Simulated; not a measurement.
# Cu2O5C2H4, r2SCAN: a self-consistent calculation at fixed positions

Program: an electronic-structure code (development build), plane waves with its own PAW datasets. The cell is a crystal's, with a point defect. It was generated, and needn't be a real material.

## Input

Lengths are in Å, energies in eV and positions fractional. Keys for the starting density, mixing and convergence are left out.

```yaml
crystal:
  lattice:
    - [3.302816, -0.000181, -0.003826]
    - [-0.00033, 6.015956, -0.004136]
    - [-1.5114, -0.004857, 7.196742]
  atoms:
    - { symbol: Cu, position: [0.500168, 0.500877, 0.500783], spin: 1.0 }
    - { symbol: Cu, position: [0.491492, 0.011548, 0.497974], spin: 1.0 }
    - { symbol: O, position: [0.095506, 0.748634, 0.431347] }
    - { symbol: O, position: [0.883159, 0.254093, 0.552416] }
    - { symbol: O, position: [0.424432, 0.447483, 0.231283] }
    - { symbol: O, position: [0.595186, 0.949291, 0.780572] }
    - { symbol: O, position: [0.41931, 0.061883, 0.221503] }
    - { symbol: C, position: [0.399778, 0.255536, 0.14674] }
    - { symbol: C, position: [0.583608, 0.751259, 0.841091] }
    - { symbol: H, position: [0.405811, 0.250407, 0.006862] }
    - { symbol: H, position: [0.612931, 0.755396, 0.005217] }
    - { symbol: H, position: [0.043074, 0.746593, 0.31327] }
    - { symbol: H, position: [0.946696, 0.248563, 0.683694] }
kpoints:
  mp_grid: { grid: [6, 3, 3], shift: [0.5, 0.5, 0.0] }
magnetization:
  spin_polarized: true
scf:
  occupations: { method: fermi_dirac, width: 0.1312 }
hamiltonian:
  pseudopotentials: { kind: paw }
  xc: r2scan
basis:
  ecutwfc: 500
```

## Result

- Free energy: -16665.9788 eV per cell, -1281.9984 eV per atom (its zero depends on the PAW datasets)
- Energy extrapolated to zero smearing: -16665.9593 eV per cell
- Valence electrons: 80
- k-points at the start of the run: 27
- Spin: collinear
- Total spin moment of the cell: about 0.0 μB

Electrons near each atom are the smooth valence density's integral over a sphere (radii in Å: Cu 1.40, O 0.95, C 1.06, H 0.66). The spheres may overlap, only waves up to 11 Å⁻¹ are summed, and the values aren't ionic charges. The spin moments are the program's own, from other spheres that don't overlap.

| Atom | Electrons | Spin moment, μB |
|---|---|---|
| Cu 1 | 18.59 | -0.50 |
| Cu 2 | 18.63 | 0.57 |
| O 3 | 5.96 | 0.00 |
| O 4 | 5.89 | 0.01 |
| O 5 | 5.91 | -0.04 |
| O 6 | 5.88 | 0.04 |
| O 7 | 5.93 | 0.05 |
| C 8 | 5.33 | 0.00 |
| C 9 | 4.34 | -0.05 |
| H 10 | 0.96 | 0.00 |
| H 11 | 0.75 | -0.01 |
| H 12 | 1.43 | 0.00 |
| H 13 | 1.12 | 0.00 |

Long-wave Fourier components of the smooth valence density, as its integral over the cell times exp(-iG·r), in electrons:

| h k l | d, Å | Re | Im |
|---|---|---|---|
| 0 0 1 | 7.195 | -38.6 | -6.34 |
| 0 1 0 | 6.016 | 4.78 | -3.22 |
| 0 1 -1 | 4.618 | 6.43 | -3.89 |
| 0 1 1 | 4.612 | -3.53 | 5.70 |
| 0 0 2 | 3.598 | 23.3 | -0.33 |
| 1 0 0 | 3.232 | -38.4 | -2.16 |
| 1 0 -1 | 3.206 | 28.5 | -3.75 |
| 0 1 -2 | 3.089 | 8.93 | -2.09 |
| 0 1 2 | 3.086 | -16.4 | 1.37 |
| 0 2 0 | 3.008 | 23.7 | 0.10 |
| 1 -1 0 | 2.847 | -3.54 | -1.32 |
| 1 1 0 | 2.846 | -2.69 | 4.18 |
| 1 1 -1 | 2.829 | -15.7 | 2.72 |
| 1 -1 -1 | 2.829 | 18.6 | 5.90 |

This state isn't known to be the ground state.
